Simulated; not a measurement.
# Cu4Tm2Ge4, LDA: a self-consistent calculation at fixed positions

Program: an electronic-structure code (development build), plane waves with its own PAW datasets. The cell is a slab in vacuum. It was generated, and needn't be a real material.

## Input

Lengths are in Å, energies in eV and positions fractional. Keys for the starting density, mixing and convergence are left out.

```yaml
crystal:
  lattice:
    - [5.969753, 0.0, 0.0]
    - [1.330943, 3.730692, 0.0]
    - [0.0, 0.0, 23.23416859]
  atoms:
    - { symbol: Cu, position: [0.311112, 0.356107, 0.38217021], spin: 1.0 }
    - { symbol: Cu, position: [0.599632, 0.215787, 0.53868863], spin: -1.0 }
    - { symbol: Cu, position: [0.888016, 0.540119, 0.4218369], spin: 1.0 }
    - { symbol: Cu, position: [0.177569, 0.386557, 0.5745642], spin: -1.0 }
    - { symbol: Tm, position: [0.247923, 0.86781, 0.47804076], spin: 2.0 }
    - { symbol: Tm, position: [0.50582, 0.757026, 0.63415949], spin: -2.0 }
    - { symbol: Ge, position: [0.523478, 0.772507, 0.36584051] }
    - { symbol: Ge, position: [0.827748, 0.568739, 0.51810206] }
    - { symbol: Ge, position: [0.681797, 0.188508, 0.44254118] }
    - { symbol: Ge, position: [0.949306, 0.027858, 0.59749387] }
kpoints:
  mp_grid: { grid: [3, 5, 1], shift: [0.0, 0.0, 0.0] }
magnetization:
  spin_polarized: true
scf:
  occupations: { method: fermi_dirac }
hamiltonian:
  pseudopotentials: { kind: paw }
  xc: lda
efield:
  axis: 3
  dipole_correction: true
basis:
  ecutwfc: 420
```

## Result

- Free energy: -68449.3703 eV per cell, -6844.9370 eV per atom (its zero depends on the PAW datasets)
- Energy extrapolated to zero smearing: -68449.0009 eV per cell
- Valence electrons: 178
- k-points at the start of the run: 8
- Spin: collinear
- Total spin moment of the cell: about 0.1 μB

Electrons near each atom are the smooth valence density's integral over a sphere (radii in Å: Cu 1.40, Tm 1.40, Ge 1.40). The spheres may overlap, only waves up to 11 Å⁻¹ are summed, and the values aren't ionic charges. The spin moments are the program's own, from other spheres that don't overlap.

| Atom | Electrons | Spin moment, μB |
|---|---|---|
| Cu 1 | 18.64 | 0.00 |
| Cu 2 | 19.03 | 0.00 |
| Cu 3 | 18.98 | 0.00 |
| Cu 4 | 18.79 | 0.00 |
| Tm 5 | 20.86 | 1.30 |
| Tm 6 | 20.79 | -1.19 |
| Ge 7 | 12.96 | 0.00 |
| Ge 8 | 13.31 | 0.00 |
| Ge 9 | 13.30 | 0.00 |
| Ge 10 | 13.03 | 0.00 |

Long-wave Fourier components of the smooth valence density, as the integral over the cell of the density times exp(-iG·r), in electrons:

| h k l | d, Å | Re | Im |
|---|---|---|---|
| 0 0 1 | 23.234 | -151 | -0.45 |
| 0 0 2 | 11.617 | 84.8 | 0.85 |
| 0 0 3 | 7.745 | -13.7 | -0.69 |
| 0 0 4 | 5.809 | -30.9 | -0.70 |
| 1 0 0 | 5.623 | -19.1 | -1.94 |
| 1 0 1 | 5.465 | 8.13 | 1.44 |
| 1 0 -1 | 5.465 | 12.9 | -1.76 |
| 1 0 2 | 5.061 | 9.99 | 2.31 |
| 1 0 -2 | 5.061 | 6.25 | 7.89 |
| 0 0 5 | 4.647 | 37.9 | 3.27 |
| 1 0 3 | 4.550 | -18.9 | -6.82 |
| 1 0 -3 | 4.550 | -23.1 | -12.4 |
| 1 0 4 | 4.040 | 9.44 | 9.65 |
| 1 0 -4 | 4.040 | 23.1 | 10.8 |

This state isn't known to be the ground state. An open f shell has many self-consistent states, and a run often ends in a higher one.
